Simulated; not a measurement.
# Mo2Pt4, HSE06: a self-consistent calculation at fixed positions

Program: an electronic-structure code (development build), plane waves with its own PAW datasets. The cell is strained, with displaced atoms. It was generated, and needn't be a real material.

## Input

Lengths are in Å, energies in eV and positions fractional. Keys for the starting density, mixing and convergence are left out.

```yaml
crystal:
  lattice:
    - [2.63406, -0.117185, 3.887071]
    - [1.409839, -4.251833, -1.885388]
    - [1.23262, 4.250786, -2.007578]
  atoms:
    - { symbol: Mo, position: [0.989086, 0.974914, 0.016244], spin: 2.0 }
    - { symbol: Mo, position: [0.475465, 0.469332, 0.483413], spin: 2.0 }
    - { symbol: Pt, position: [0.484837, 0.169384, 0.834085] }
    - { symbol: Pt, position: [0.021675, 0.67658, 0.350355] }
    - { symbol: Pt, position: [0.003773, 0.291365, 0.613104] }
    - { symbol: Pt, position: [0.476434, 0.849749, 0.169823] }
kpoints:
  mp_grid: { grid: [3, 3, 3], shift: [0, 0, 0] }
magnetization:
  spin_polarized: true
scf:
  occupations: { method: methfessel_paxton, width: 0.061 }
hamiltonian:
  pseudopotentials: { kind: paw }
  xc: hse06
basis:
  ecutwfc: 420
```

## Result

The hybrid ran on the mesh above. Its free energy and density were then corrected to a 4×5×5 mesh, by adding the change that a PBE run showed between the two meshes.

- Free energy: -60017.2190 eV per cell, -10002.8698 eV per atom (its zero depends on the PAW datasets)
- Valence electrons: 100
- k-points at the start of the run: 14
- Spin: collinear
- Total spin moment of the cell: about 0.0 μB

Electrons near each atom are the smooth valence density's integral over a sphere (radii in Å: Mo 1.40, Pt 1.40). The spheres may overlap, only waves up to 11 Å⁻¹ are summed, and the values aren't ionic charges. The spin moments are the program's own, from other spheres that don't overlap.

| Atom | Electrons | Spin moment, μB |
|---|---|---|
| Mo 1 | 12.94 | -0.01 |
| Mo 2 | 12.90 | -0.04 |
| Pt 3 | 17.36 | 0.00 |
| Pt 4 | 17.41 | -0.01 |
| Pt 5 | 17.50 | 0.00 |
| Pt 6 | 17.45 | 0.00 |

Long-wave Fourier components of the smooth valence density, as its integral over the cell times exp(-iG·r), in electrons:

| h k l | d, Å | Re | Im |
|---|---|---|---|
| 1 0 0 | 4.358 | 0.17 | -6.53 |
| 0 1 -1 | 4.247 | -5.39 | 4.30 |
| 0 1 0 | 3.917 | 4.95 | -2.17 |
| 0 0 1 | 3.856 | -4.72 | -4.20 |
| 1 0 -1 | 3.576 | -9.37 | 3.53 |
| 1 -1 0 | 3.497 | -5.71 | -1.86 |
| 1 1 -1 | 3.124 | -0.29 | 2.49 |
| 1 -1 1 | 2.965 | 0.78 | 0.18 |
| 1 1 0 | 2.549 | -2.89 | 2.89 |
| 1 0 1 | 2.488 | -9.95 | -0.16 |
| 0 2 -1 | 2.397 | -0.25 | 3.98 |
| 0 1 -2 | 2.356 | -1.17 | 0.69 |
| 1 -1 -1 | 2.329 | -1.14 | -6.74 |
| 1 1 -2 | 2.322 | 41.8 | 1.19 |

This state isn't known to be the ground state.
